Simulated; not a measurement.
# F6BaPb, PBE: a self-consistent calculation at fixed positions

Program: an electronic-structure code (development build), plane waves with its own PAW datasets. The cell is strained, with displaced atoms. It was generated, and needn't be a real material. It carries a charge of +1 e.

## Input

Lengths are in Å, energies in eV and positions fractional. Keys for the starting density, mixing and convergence are left out.

```yaml
crystal:
  lattice:
    - [4.973196, -0.000616, -0.007742]
    - [-0.592043, 4.941354, -0.007835]
    - [-0.598965, -0.675557, 4.926697]
  atoms:
    - { symbol: F, position: [0.285023, 0.263095, 0.848646] }
    - { symbol: F, position: [0.857831, 0.2698, 0.273759] }
    - { symbol: F, position: [0.263521, 0.854381, 0.268088] }
    - { symbol: F, position: [0.709341, 0.727426, 0.143954] }
    - { symbol: F, position: [0.730294, 0.128656, 0.729268] }
    - { symbol: F, position: [0.144685, 0.729216, 0.724728] }
    - { symbol: Ba, position: [0.501613, 0.498775, 0.506692] }
    - { symbol: Pb, position: [0.998353, 0.002172, 0.001641] }
kpoints:
  mp_grid: { grid: [4, 4, 4], shift: [0.0, 0.5, 0.5] }
magnetization:
  spin_polarized: false
scf:
  occupations: { method: fermi_dirac, width: 0.0177 }
  lower_state_search: "off"
hamiltonian:
  pseudopotentials: { kind: paw }
  xc: pbe
total_charge: 1
basis:
  ecutwfc: 420
```

## Result

- Free energy: -22712.9815 eV per cell, -2839.1227 eV per atom (its zero depends on the PAW datasets)
- Energy extrapolated to zero smearing: -22712.9754 eV per cell
- Valence electrons: 65
- k-points at the start of the run: 32
- Spin: not polarised

Electrons near each atom are the smooth valence density's integral over a sphere (radii in Å: F 0.96, Ba 1.40, Pb 1.40). The spheres may overlap, only waves up to 11 Å⁻¹ are summed, and the values aren't ionic charges.

| Atom | Electrons |
|---|---|
| F 1 | 6.62 |
| F 2 | 6.64 |
| F 3 | 6.63 |
| F 4 | 6.61 |
| F 5 | 6.65 |
| F 6 | 6.62 |
| Ba 7 | 7.34 |
| Pb 8 | 12.29 |

Long-wave Fourier components of the smooth valence density, as the integral over the cell of the density times exp(-iG·r), in electrons:

| h k l | d, Å | Re | Im |
|---|---|---|---|
| 0 0 1 | 4.925 | 8.23 | 0.32 |
| 0 1 0 | 4.894 | 9.35 | 0.20 |
| 1 0 0 | 4.891 | 7.68 | 0.04 |
| 0 1 -1 | 3.738 | 5.25 | -0.33 |
| 1 0 -1 | 3.737 | 4.07 | 0.66 |
| 1 -1 0 | 3.721 | 5.29 | 0.44 |
| 0 1 1 | 3.255 | 16.9 | 0.50 |
| 1 0 1 | 3.254 | 15.8 | -0.26 |
| 1 1 0 | 3.246 | 17.0 | -0.01 |
| 1 1 -1 | 2.971 | 14.2 | 0.23 |
| 1 -1 1 | 2.969 | 13.3 | 0.47 |
| 1 -1 -1 | 2.969 | 12.3 | -0.27 |
| 1 1 1 | 2.508 | -19.9 | -1.18 |
| 0 0 2 | 2.462 | -12.9 | -0.67 |

This state isn't known to be the ground state.
